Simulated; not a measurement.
# Gd2Rh4, r2SCAN: a self-consistent calculation at fixed positions

Program: an electronic-structure code (development build), plane waves with its own PAW datasets. The cell is a known structure type with other elements put in, at an estimated volume. It was generated, and needn't be a real material.

## Input

Lengths are in Å, energies in eV and positions fractional. Keys for the starting density, mixing and convergence are left out.

```yaml
crystal:
  lattice:
    - [0.0, 3.731179, 3.731179]
    - [3.731179, 0.0, 3.731179]
    - [3.731179, 3.731179, 0.0]
  atoms:
    - { symbol: Gd, position: [0.0, 0.0, 0.0] }
    - { symbol: Gd, position: [0.25, 0.25, 0.25] }
    - { symbol: Rh, position: [0.625, 0.625, 0.625] }
    - { symbol: Rh, position: [0.125, 0.625, 0.625] }
    - { symbol: Rh, position: [0.625, 0.625, 0.125] }
    - { symbol: Rh, position: [0.625, 0.125, 0.625] }
kpoints:
  mp_grid: { grid: [4, 4, 4], shift: [0.0, 0.0, 0.0] }
magnetization:
  spin_polarized: false
scf:
  occupations: { method: fermi_dirac, width: 0.0218 }
  lower_state_search: standard
hamiltonian:
  pseudopotentials: { kind: paw }
  xc: r2scan
basis:
  ecutwfc: 500
```

## Result

- Free energy: -44341.3167 eV per cell, -7390.2194 eV per atom (its zero depends on the PAW datasets)
- Energy extrapolated to zero smearing: -44341.3046 eV per cell
- Valence electrons: 104
- k-points at the start of the run: 36 (the crystal's symmetry wasn't imposed)
- Spin: not polarised

Electrons near each atom are the smooth valence density's integral over a sphere (radii in Å: Gd 1.40, Rh 1.40). The spheres may overlap, only waves up to 11 Å⁻¹ are summed, and the values aren't ionic charges.

| Atom | Electrons |
|---|---|
| Gd 1 | 15.98 |
| Gd 2 | 15.98 |
| Rh 3 | 16.47 |
| Rh 4 | 16.47 |
| Rh 5 | 16.47 |
| Rh 6 | 16.47 |

Long-wave Fourier components of the smooth valence density, as its integral over the cell times exp(-iG·r), in electrons:

| h k l | d, Å | Re | Im |
|---|---|---|---|
| 0 0 1 | 4.308 | -5.61 | 5.61 |
| 0 1 0 | 4.308 | -5.61 | 5.61 |
| 1 0 0 | 4.308 | -5.61 | 5.61 |
| 1 1 1 | 4.308 | -5.61 | -5.61 |
| 0 1 -1 | 2.638 | 18.5 | 0.00 |
| 1 0 -1 | 2.638 | 18.5 | 0.00 |
| 1 1 2 | 2.638 | 18.5 | 0.00 |
| 1 2 1 | 2.638 | 18.5 | 0.00 |
| 1 -1 0 | 2.638 | 18.5 | 0.00 |
| 2 1 1 | 2.638 | 18.5 | 0.00 |
| 0 1 2 | 2.250 | 19.0 | 19.0 |
| 0 2 1 | 2.250 | 19.0 | 19.0 |
| 1 0 2 | 2.250 | 19.0 | 19.0 |
| 1 1 -1 | 2.250 | 19.0 | -19.0 |

This state isn't known to be the ground state.
